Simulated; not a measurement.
# Cd6Lu2, PBE: a self-consistent calculation at fixed positions

Program: an electronic-structure code (development build), plane waves with its own PAW datasets. The cell is disordered. It was generated, and needn't be a real material.

## Input

Lengths are in Å, energies in eV and positions fractional. Keys for the starting density, mixing and convergence are left out.

```yaml
crystal:
  lattice:
    - [5.860943, -0.872344, 0.095303]
    - [0.151935, 5.473087, 1.127398]
    - [-0.035531, -0.040688, 6.013028]
  atoms:
    - { symbol: Cd, position: [0.623098, 0.311124, 0.009525] }
    - { symbol: Cd, position: [0.015693, 0.087884, 0.968228] }
    - { symbol: Cd, position: [0.107323, 0.553917, 0.723712] }
    - { symbol: Cd, position: [0.472268, 0.92162, 0.662807] }
    - { symbol: Lu, position: [0.961448, 0.029837, 0.47878] }
    - { symbol: Lu, position: [0.122839, 0.595265, 0.216711] }
    - { symbol: Cd, position: [0.68095, 0.443596, 0.521396] }
    - { symbol: Cd, position: [0.620376, 0.778358, 0.107576] }
kpoints:
  mp_grid: { grid: [3, 4, 3], shift: [0.0, 0.5, 0.0] }
magnetization:
  spin_polarized: false
scf:
  occupations: { method: fermi_dirac }
  lower_state_search: "off"
hamiltonian:
  pseudopotentials: { kind: paw }
  xc: pbe
basis:
  ecutwfc: 420
```

## Result

- Free energy: -78990.8262 eV per cell, -9873.8533 eV per atom (its zero depends on the PAW datasets)
- Energy extrapolated to zero smearing: -78990.7440 eV per cell
- Valence electrons: 170
- k-points at the start of the run: 18
- Spin: not polarised

Electrons near each atom are the smooth valence density's integral over a sphere (radii in Å: Cd 1.40, Lu 1.40). The spheres may overlap, only waves up to 11 Å⁻¹ are summed, and the values aren't ionic charges.

| Atom | Electrons |
|---|---|
| Cd 1 | 18.73 |
| Cd 2 | 18.92 |
| Cd 3 | 18.91 |
| Cd 4 | 18.76 |
| Lu 5 | 22.85 |
| Lu 6 | 22.84 |
| Cd 7 | 18.80 |
| Cd 8 | 18.88 |

Long-wave Fourier components of the smooth valence density, as its integral over the cell times exp(-iG·r), in electrons:

| h k l | d, Å | Re | Im |
|---|---|---|---|
| 0 0 1 | 5.894 | 1.90 | 1.84 |
| 1 0 0 | 5.884 | 18.4 | 14.7 |
| 0 1 0 | 5.444 | -2.61 | 8.07 |
| 0 1 1 | 4.463 | 7.11 | 6.03 |
| 1 -1 0 | 4.255 | -13.7 | 11.8 |
| 1 0 1 | 4.238 | -3.17 | -8.37 |
| 1 0 -1 | 4.095 | -13.4 | 6.63 |
| 1 1 0 | 3.779 | 20.0 | 0.35 |
| 1 -1 -1 | 3.684 | -1.23 | 19.3 |
| 0 1 -1 | 3.656 | -12.8 | -13.2 |
| 1 1 1 | 3.440 | 4.90 | -0.06 |
| 1 -1 1 | 3.256 | 4.44 | -4.98 |
| 1 1 -1 | 2.974 | -16.5 | 11.0 |
| 0 0 2 | 2.947 | 23.4 | -31.5 |

This state isn't known to be the ground state.
